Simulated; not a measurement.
# H2V6As2, a composed functional: a self-consistent calculation at fixed positions

Program: an electronic-structure code (development build), plane waves with its own PAW datasets. The cell is a known structure type with other elements put in, then strained and with its atoms displaced. It was generated, and needn't be a real material.

## Input

Lengths are in Å, energies in eV and positions fractional. Keys for the starting density, mixing and convergence are left out.

```yaml
crystal:
  lattice:
    - [3.200024, 0.037447, -0.016638]
    - [1.539316, -5.074426, 0.02704]
    - [0.040953, 0.053695, -7.796156]
  atoms:
    - { symbol: H, position: [0.530525, 0.008075, 0.010933] }
    - { symbol: H, position: [0.573672, 0.008881, 0.507178] }
    - { symbol: V, position: [0.154323, 0.783214, 0.916233] }
    - { symbol: V, position: [0.861904, 0.252128, 0.435108] }
    - { symbol: V, position: [0.842543, 0.235551, 0.072609] }
    - { symbol: V, position: [0.131647, 0.699085, 0.530043] }
    - { symbol: As, position: [0.744905, 0.463069, 0.724916] }
    - { symbol: As, position: [0.237527, 0.53706, 0.236069] }
    - { symbol: V, position: [0.436689, 0.079341, 0.744915] }
    - { symbol: V, position: [0.508193, 0.890671, 0.251409] }
kpoints:
  mp_grid: { grid: [6, 4, 3], shift: [0.5, 0.5, 0.0] }
magnetization:
  spin_polarized: false
scf:
  occupations: { method: fermi_dirac, width: 0.0138 }
  lower_state_search: "off"
hamiltonian:
  pseudopotentials: { kind: paw }
  xc: { exchange: { rpw86: 0.62, slater: 0.38 }, correlation: pbe }
basis:
  ecutwfc: 420
```

## Result

- Free energy: -27077.4018 eV per cell, -2707.7402 eV per atom (its zero depends on the PAW datasets)
- Energy extrapolated to zero smearing: -27077.3994 eV per cell
- Valence electrons: 110
- k-points at the start of the run: 36
- Spin: not polarised

Electrons near each atom are the smooth valence density's integral over a sphere (radii in Å: H 0.66, V 1.40, As 1.40). The spheres may overlap, only waves up to 11 Å⁻¹ are summed, and the values aren't ionic charges.

| Atom | Electrons |
|---|---|
| H 1 | 0.67 |
| H 2 | 0.66 |
| V 3 | 12.22 |
| V 4 | 12.26 |
| V 5 | 12.25 |
| V 6 | 12.31 |
| As 7 | 14.44 |
| As 8 | 14.60 |
| V 9 | 12.28 |
| V 10 | 12.37 |

Long-wave Fourier components of the smooth valence density, as its integral over the cell times exp(-iG·r), in electrons:

| h k l | d, Å | Re | Im |
|---|---|---|---|
| 0 0 1 | 7.795 | -3.15 | -1.93 |
| 0 1 0 | 5.092 | -5.38 | 0.88 |
| 0 1 -1 | 4.290 | 5.02 | -1.14 |
| 0 1 1 | 4.237 | 7.92 | 1.38 |
| 0 0 2 | 3.898 | -13.9 | -1.95 |
| 0 1 -2 | 3.115 | 10.8 | -7.11 |
| 0 1 2 | 3.075 | -0.23 | 5.27 |
| 1 0 0 | 3.073 | 3.72 | -2.12 |
| 1 1 0 | 3.032 | 13.7 | -2.35 |
| 1 0 1 | 2.873 | -7.81 | -3.09 |
| 1 0 -1 | 2.845 | 4.05 | -0.84 |
| 1 1 1 | 2.831 | 10.0 | -2.22 |
| 1 1 -1 | 2.820 | -3.31 | 0.92 |
| 0 0 3 | 2.598 | -4.78 | -2.17 |

This state isn't known to be the ground state.
